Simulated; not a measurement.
# N2Nb2Cr2, a composed functional: a self-consistent calculation at fixed positions

Program: an electronic-structure code (development build), plane waves with its own PAW datasets. The cell is strained, with displaced atoms. It was generated, and needn't be a real material.

## Input

Lengths are in Å, energies in eV and positions fractional. Keys for the starting density, mixing and convergence are left out.

```yaml
crystal:
  lattice:
    - [2.923877, 0.075536, -0.023924]
    - [0.075536, 3.022414, -0.063113]
    - [-0.058222, -0.153595, 7.078233]
  atoms:
    - { symbol: "N", position: [0.977796, 0.501615, 0.349128] }
    - { symbol: "N", position: [0.507672, 0.950861, 0.635403] }
    - { symbol: Nb, position: [0.020058, 0.464316, 0.667192], spin: -1.0 }
    - { symbol: Nb, position: [0.495522, 0.963975, 0.336796], spin: -1.0 }
    - { symbol: Cr, position: [0.967167, 0.554446, 0.11416], spin: 3.0 }
    - { symbol: Cr, position: [0.43089, 0.003235, 0.908715], spin: -3.0 }
kpoints:
  mp_grid: { grid: [6, 6, 3], shift: [0, 0, 0] }
magnetization:
  spin_polarized: true
scf:
  occupations: { method: fermi_dirac }
hamiltonian:
  pseudopotentials: { kind: paw }
  xc:
    exchange: pbe
    correlation: pbe
    exx: { coeff: 0.161, omega: 0.224 }
basis:
  ecutwfc: 420
```

## Result

- Free energy: -16630.4717 eV per cell, -2771.7453 eV per atom (its zero depends on the PAW datasets)
- Energy extrapolated to zero smearing: -16630.4403 eV per cell
- Valence electrons: 64
- k-points at the start of the run: 56
- Spin: collinear
- Total spin moment of the cell: about -0.3 μB

Electrons near each atom are the smooth valence density's integral over a sphere (radii in Å: N 1.02, Nb 1.40, Cr 1.40). The spheres may overlap, only waves up to 11 Å⁻¹ are summed, and the values aren't ionic charges. The spin moments are the program's own, from other spheres that don't overlap.

| Atom | Electrons | Spin moment, μB |
|---|---|---|
| N 1 | 5.51 | 0.01 |
| N 2 | 5.31 | 0.00 |
| Nb 3 | 12.03 | 0.15 |
| Nb 4 | 12.32 | -0.11 |
| Cr 5 | 14.76 | 1.08 |
| Cr 6 | 14.02 | -1.54 |

Long-wave Fourier components of the smooth valence density, as the integral over the cell of the density times exp(-iG·r), in electrons:

| h k l | d, Å | Re | Im |
|---|---|---|---|
| 0 0 1 | 7.073 | 3.32 | -1.63 |
| 0 0 2 | 3.536 | -3.77 | -0.80 |
| 0 1 0 | 3.017 | 0.40 | 4.16 |
| 1 0 0 | 2.921 | 0.58 | -2.40 |
| 0 1 -1 | 2.818 | -3.02 | -3.32 |
| 0 1 1 | 2.734 | 4.60 | 6.14 |
| 1 0 -1 | 2.714 | -3.74 | 2.75 |
| 1 0 1 | 2.686 | 4.15 | -6.04 |
| 0 0 3 | 2.358 | 9.04 | 1.55 |
| 0 1 -2 | 2.345 | 1.32 | -17.3 |
| 1 0 -2 | 2.269 | -6.26 | 15.7 |
| 0 1 2 | 2.249 | 4.38 | 16.8 |
| 1 0 2 | 2.236 | 1.31 | -17.1 |
| 1 1 0 | 2.154 | -26.6 | -4.31 |

This state isn't known to be the ground state. A hybrid can settle in a wrong state on a partly filled d or f shell, so these values are doubtful.
